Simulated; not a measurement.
# CdNi3N, PBE: a self-consistent calculation at fixed positions

Program: an electronic-structure code (development build), plane waves with its own PAW datasets. The cell is strained, with displaced atoms. It was generated, and needn't be a real material.

## Input

Lengths are in Å, energies in eV and positions fractional. Keys for the starting density, mixing and convergence are left out.

```yaml
crystal:
  lattice:
    - [3.932546, 0.011917, -0.000601]
    - [0.011917, 3.941991, 0.008013]
    - [-0.000601, 0.008013, 3.940773]
  atoms:
    - { symbol: Cd, position: [0.010961, 0.000747, 0.004311] }
    - { symbol: Ni, position: [0.98537, 0.502351, 0.491232] }
    - { symbol: Ni, position: [0.476119, 0.996308, 0.499505] }
    - { symbol: Ni, position: [0.495299, 0.52462, 0.018507] }
    - { symbol: "N", position: [0.505353, 0.499127, 0.479792] }
kpoints:
  mp_grid: { grid: [5, 5, 5], shift: [0.5, 0.0, 0.0] }
magnetization:
  spin_polarized: false
scf:
  occupations: { method: fermi_dirac }
  lower_state_search: "off"
hamiltonian:
  pseudopotentials: { kind: paw }
  xc: pbe
basis:
  ecutwfc: 420
```

## Result

- Free energy: -26157.6752 eV per cell, -5231.5350 eV per atom (its zero depends on the PAW datasets)
- Energy extrapolated to zero smearing: -26157.6150 eV per cell
- Valence electrons: 79
- k-points at the start of the run: 63
- Spin: not polarised

Electrons near each atom are the smooth valence density's integral over a sphere (radii in Å: Cd 1.40, Ni 1.38, N 1.02). The spheres may overlap, only waves up to 11 Å⁻¹ are summed, and the values aren't ionic charges.

| Atom | Electrons |
|---|---|
| Cd 1 | 18.87 |
| Ni 2 | 17.87 |
| Ni 3 | 17.84 |
| Ni 4 | 17.95 |
| N 5 | 4.98 |

Long-wave Fourier components of the smooth valence density, as its integral over the cell times exp(-iG·r), in electrons:

| h k l | d, Å | Re | Im |
|---|---|---|---|
| 0 1 0 | 3.942 | -3.21 | 2.83 |
| 0 0 1 | 3.941 | -3.45 | -3.57 |
| 1 0 0 | 3.933 | -3.32 | -2.27 |
| 0 1 1 | 2.793 | 3.16 | 3.74 |
| 1 1 0 | 2.792 | 2.81 | -5.97 |
| 1 0 -1 | 2.784 | 2.66 | -1.53 |
| 1 0 1 | 2.783 | 2.67 | 0.28 |
| 0 1 -1 | 2.781 | 2.64 | -0.77 |
| 1 -1 0 | 2.776 | 2.61 | -1.62 |
| 1 1 1 | 2.281 | 42.3 | -0.53 |
| 1 1 -1 | 2.276 | 42.7 | 2.03 |
| 1 -1 -1 | 2.273 | 42.2 | 5.49 |
| 1 -1 1 | 2.266 | 42.4 | 2.95 |
| 0 2 0 | 1.971 | 41.6 | -3.03 |

This state isn't known to be the ground state.
